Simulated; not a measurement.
# Ir3B2Ce, PBE with spin-orbit coupling: a self-consistent calculation at fixed positions

Program: an electronic-structure code (development build), plane waves with its own PAW datasets. The cell is strained, with displaced atoms. It was generated, and needn't be a real material.

## Input

Lengths are in Å, energies in eV and positions fractional. Keys for the starting density, mixing and convergence are left out.

```yaml
crystal:
  lattice:
    - [2.837447, 4.928462, 0.002969]
    - [-2.830701, 4.924567, 0.001688]
    - [0.000711, 0.001493, 3.148503]
  atoms:
    - { symbol: Ir, position: [0.49876, 0.529486, 0.507292], spin: 1, spin_axis: [0.00023, 0.00047, 1.0] }
    - { symbol: Ir, position: [0.50749, 0.998768, 0.52743], spin: 1, spin_axis: [0.00023, 0.00047, 1.0] }
    - { symbol: Ir, position: [0.995398, 0.490611, 0.480921], spin: 1, spin_axis: [0.00023, 0.00047, 1.0] }
    - { symbol: B, position: [0.330316, 0.329357, 0.992454] }
    - { symbol: B, position: [0.637753, 0.675561, 0.997941] }
    - { symbol: Ce, position: [0.01509, 0.984461, 0.043683], spin: 1, spin_axis: [0.00023, 0.00047, 1.0] }
kpoints:
  mp_grid: { grid: [4, 4, 6], shift: [0.0, 0.5, 0.5] }
magnetization:
  noncollinear: true
  spin_orbit: true
scf:
  occupations: { method: fermi_dirac }
hamiltonian:
  pseudopotentials: { kind: paw_fr }
  xc: pbe
basis:
  ecutwfc: 420
```

## Result

- Free energy: -42798.1801 eV per cell, -7133.0300 eV per atom (its zero depends on the PAW datasets)
- Energy extrapolated to zero smearing: -42798.0984 eV per cell
- Valence electrons: 69
- k-points at the start of the run: 96
- Spin: spinor wavefunctions
- Total spin moment of the cell: about (0.0, 0.0, 0.6) μB

Electrons near each atom are the smooth valence density's integral over a sphere (radii in Å: Ir 1.40, B 1.15, Ce 1.40). The spheres may overlap, only waves up to 11 Å⁻¹ are summed, and the values aren't ionic charges. The spin moments are the program's own, under a smooth weight round each atom that overlaps its neighbours', so an atom can show some of a neighbour's spin and they needn't add up to the total.

| Atom | Electrons | Spin moment (x, y, z), μB |
|---|---|---|
| Ir 1 | 16.22 | 0.00, 0.00, -0.01 |
| Ir 2 | 16.16 | 0.00, 0.00, -0.02 |
| Ir 3 | 16.05 | 0.00, 0.00, -0.02 |
| B 4 | 2.87 | 0.00, 0.00, 0.00 |
| B 5 | 3.17 | 0.00, 0.00, 0.00 |
| Ce 6 | 9.40 | 0.01, 0.01, 0.48 |

Long-wave Fourier components of the smooth valence density, as its integral over the cell times exp(-iG·r), in electrons:

| h k l | d, Å | Re | Im |
|---|---|---|---|
| 1 1 0 | 4.926 | -7.80 | -3.28 |
| 1 0 0 | 4.916 | -8.13 | -0.10 |
| 0 1 0 | 4.910 | -7.44 | 2.67 |
| 0 0 1 | 3.148 | -23.3 | -0.23 |
| 2 1 0 | 2.843 | -2.89 | -0.20 |
| 1 2 0 | 2.840 | -2.50 | 5.66 |
| 1 -1 0 | 2.834 | -3.24 | 2.11 |
| 1 1 1 | 2.654 | 10.9 | 0.80 |
| 1 0 1 | 2.652 | 10.6 | -4.99 |
| 1 1 -1 | 2.652 | 11.1 | 2.95 |
| 0 1 1 | 2.651 | 10.9 | 0.37 |
| 0 1 -1 | 2.650 | 10.9 | -1.97 |
| 1 0 -1 | 2.650 | 10.8 | 2.96 |
| 2 2 0 | 2.463 | 24.9 | -2.22 |

This state isn't known to be the ground state. An open f shell has many self-consistent states, and a run often ends in a higher one.
